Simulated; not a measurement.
# In3Au3Sm3, r2SCAN: a self-consistent calculation at fixed positions

Program: an electronic-structure code (development build), plane waves with its own PAW datasets. The cell is a known structure type with other elements put in, then strained and with its atoms displaced. It was generated, and needn't be a real material.

## Input

Lengths are in Å, energies in eV and positions fractional. Keys for the starting density, mixing and convergence are left out.

```yaml
crystal:
  lattice:
    - [3.868711, 6.718698, -0.002771]
    - [-3.915937, 6.745964, 0.002606]
    - [-0.002846, -5.0e-05, 4.118306]
  atoms:
    - { symbol: In, position: [0.747135, 0.245037, 0.979956] }
    - { symbol: In, position: [0.250402, 0.00168, 0.994912] }
    - { symbol: In, position: [0.00947, 0.749611, 0.978475] }
    - { symbol: Au, position: [0.986379, 0.011886, 0.528505] }
    - { symbol: Au, position: [0.314858, 0.329513, 0.003642] }
    - { symbol: Au, position: [0.665962, 0.662037, 0.002558] }
    - { symbol: Sm, position: [0.406402, 0.593251, 0.512917], spin: 5.0 }
    - { symbol: Sm, position: [0.604579, 0.997169, 0.482456], spin: -5.0 }
    - { symbol: Sm, position: [0.997181, 0.395212, 0.483974], spin: 5.0 }
kpoints:
  mp_grid: { grid: [3, 3, 5], shift: [0.5, 0.0, 0.5] }
magnetization:
  spin_polarized: true
scf:
  occupations: { method: gaussian, width: 0.0239 }
hamiltonian:
  pseudopotentials: { kind: paw }
  xc: r2scan
basis:
  ecutwfc: 500
```

## Result

- Free energy: -81107.2249 eV per cell, -9011.9139 eV per atom (its zero depends on the PAW datasets)
- Energy extrapolated to zero smearing: -81107.2227 eV per cell
- Valence electrons: 144
- k-points at the start of the run: 23
- Spin: collinear
- Total spin moment of the cell: about 6.0 μB

Electrons near each atom are the smooth valence density's integral over a sphere (radii in Å: In 1.40, Au 1.40, Sm 1.40). The spheres may overlap, only waves up to 11 Å⁻¹ are summed, and the values aren't ionic charges. The spin moments are the program's own, from other spheres that don't overlap.

| Atom | Electrons | Spin moment, μB |
|---|---|---|
| In 1 | 11.59 | -0.01 |
| In 2 | 11.54 | 0.01 |
| In 3 | 11.54 | 0.01 |
| Au 4 | 18.07 | 0.01 |
| Au 5 | 17.95 | 0.01 |
| Au 6 | 17.93 | 0.01 |
| Sm 7 | 13.72 | 5.64 |
| Sm 8 | 13.72 | -5.59 |
| Sm 9 | 13.74 | 5.59 |

Long-wave Fourier components of the smooth valence density, as its integral over the cell times exp(-iG·r), in electrons:

| h k l | d, Å | Re | Im |
|---|---|---|---|
| 0 1 0 | 6.760 | 3.06 | -2.42 |
| 1 1 0 | 6.732 | 2.44 | -1.26 |
| 1 0 0 | 6.719 | 4.26 | 0.87 |
| 0 0 1 | 4.118 | 9.97 | 3.35 |
| 1 2 0 | 3.900 | 18.3 | 7.10 |
| 1 -1 0 | 3.892 | 19.6 | 8.03 |
| 2 1 0 | 3.877 | 18.8 | 0.76 |
| 0 1 1 | 3.519 | -12.5 | 2.90 |
| 0 1 -1 | 3.515 | -10.4 | -1.01 |
| 1 1 -1 | 3.513 | -12.1 | -7.07 |
| 1 0 -1 | 3.513 | -10.7 | -6.04 |
| 1 1 1 | 3.513 | -13.8 | 5.50 |
| 1 0 1 | 3.509 | -10.4 | -0.20 |
| 0 2 0 | 3.380 | 7.44 | -2.55 |

This state isn't known to be the ground state. An open f shell has many self-consistent states, and a run often ends in a higher one.
